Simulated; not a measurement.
# K4F10Sb2, a composed functional: a self-consistent calculation at fixed positions

Program: an electronic-structure code (development build), plane waves with its own PAW datasets. The cell is a slab in vacuum. It was generated, and needn't be a real material.

## Input

Lengths are in Å, energies in eV and positions fractional. Keys for the starting density, mixing and convergence are left out.

```yaml
crystal:
  lattice:
    - [6.041032, 0.0, 0.0]
    - [-0.005542, -6.404404, 0.0]
    - [0.0, 0.0, 16.411091]
  atoms:
    - { symbol: K, position: [0.996471, 0.756969, 0.20136] }
    - { symbol: K, position: [0.496626, 0.248001, 0.206475] }
    - { symbol: F, position: [0.732608, 0.968498, 0.310282] }
    - { symbol: F, position: [0.765408, 0.466299, 0.093389] }
    - { symbol: F, position: [0.239915, 0.03446, 0.096899] }
    - { symbol: F, position: [0.260909, 0.535469, 0.313397] }
    - { symbol: F, position: [0.766371, 0.036144, 0.097425] }
    - { symbol: F, position: [0.728451, 0.541863, 0.308398] }
    - { symbol: F, position: [0.256674, 0.971735, 0.311225] }
    - { symbol: F, position: [0.23529, 0.467241, 0.096911] }
    - { symbol: F, position: [0.490636, 0.746316, 0.218915] }
    - { symbol: F, position: [0.995854, 0.261996, 0.186789] }
    - { symbol: K, position: [0.998558, 0.256066, 0.347363] }
    - { symbol: K, position: [0.493728, 0.751335, 0.058631] }
    - { symbol: Sb, position: [0.492076, 0.753997, 0.334252] }
    - { symbol: Sb, position: [0.995667, 0.258341, 0.073815] }
kpoints:
  mp_grid: { grid: [3, 3, 1], shift: [0.0, 0.5, 0.0] }
magnetization:
  spin_polarized: false
scf:
  occupations: { method: fermi_dirac, width: 0.0711 }
  lower_state_search: "off"
hamiltonian:
  pseudopotentials: { kind: paw }
  xc: { exchange: r2scan, correlation: pbe }
basis:
  ecutwfc: 500
```

## Result

- Free energy: -27280.9711 eV per cell, -1705.0607 eV per atom (its zero depends on the PAW datasets)
- Energy extrapolated to zero smearing: -27280.9711 eV per cell
- Valence electrons: 136
- k-points at the start of the run: 5
- Spin: not polarised

Electrons near each atom are the smooth valence density's integral over a sphere (radii in Å: K 1.40, F 0.96, Sb 1.40). The spheres may overlap, only waves up to 11 Å⁻¹ are summed, and the values aren't ionic charges.

| Atom | Electrons |
|---|---|
| K 1 | 7.83 |
| K 2 | 7.83 |
| F 3 | 6.79 |
| F 4 | 6.81 |
| F 5 | 6.78 |
| F 6 | 6.80 |
| F 7 | 6.79 |
| F 8 | 6.79 |
| F 9 | 6.79 |
| F 10 | 6.80 |
| F 11 | 6.83 |
| F 12 | 6.85 |
| K 13 | 7.89 |
| K 14 | 7.89 |
| Sb 15 | 13.56 |
| Sb 16 | 13.68 |

Long-wave Fourier components of the smooth valence density, as the integral over the cell of the density times exp(-iG·r), in electrons:

| h k l | d, Å | Re | Im |
|---|---|---|---|
| 0 0 1 | 16.411 | 30.5 | -101 |
| 0 0 2 | 8.206 | -30.0 | -19.9 |
| 0 1 0 | 6.404 | -0.63 | 0.03 |
| 1 0 0 | 6.041 | 0.03 | -0.85 |
| 0 1 1 | 5.966 | 3.53 | -14.4 |
| 0 1 -1 | 5.966 | -5.07 | -14.7 |
| 1 0 1 | 5.669 | 9.98 | 3.70 |
| 1 0 -1 | 5.669 | 11.5 | -2.55 |
| 0 0 3 | 5.470 | 21.8 | -18.3 |
| 0 1 2 | 5.049 | -19.9 | -11.9 |
| 0 1 -2 | 5.049 | 18.6 | -13.1 |
| 1 0 2 | 4.865 | 10.1 | -14.1 |
| 1 0 -2 | 4.865 | 8.58 | 14.8 |
| 1 -1 0 | 4.396 | -2.27 | 35.9 |

This state isn't known to be the ground state.
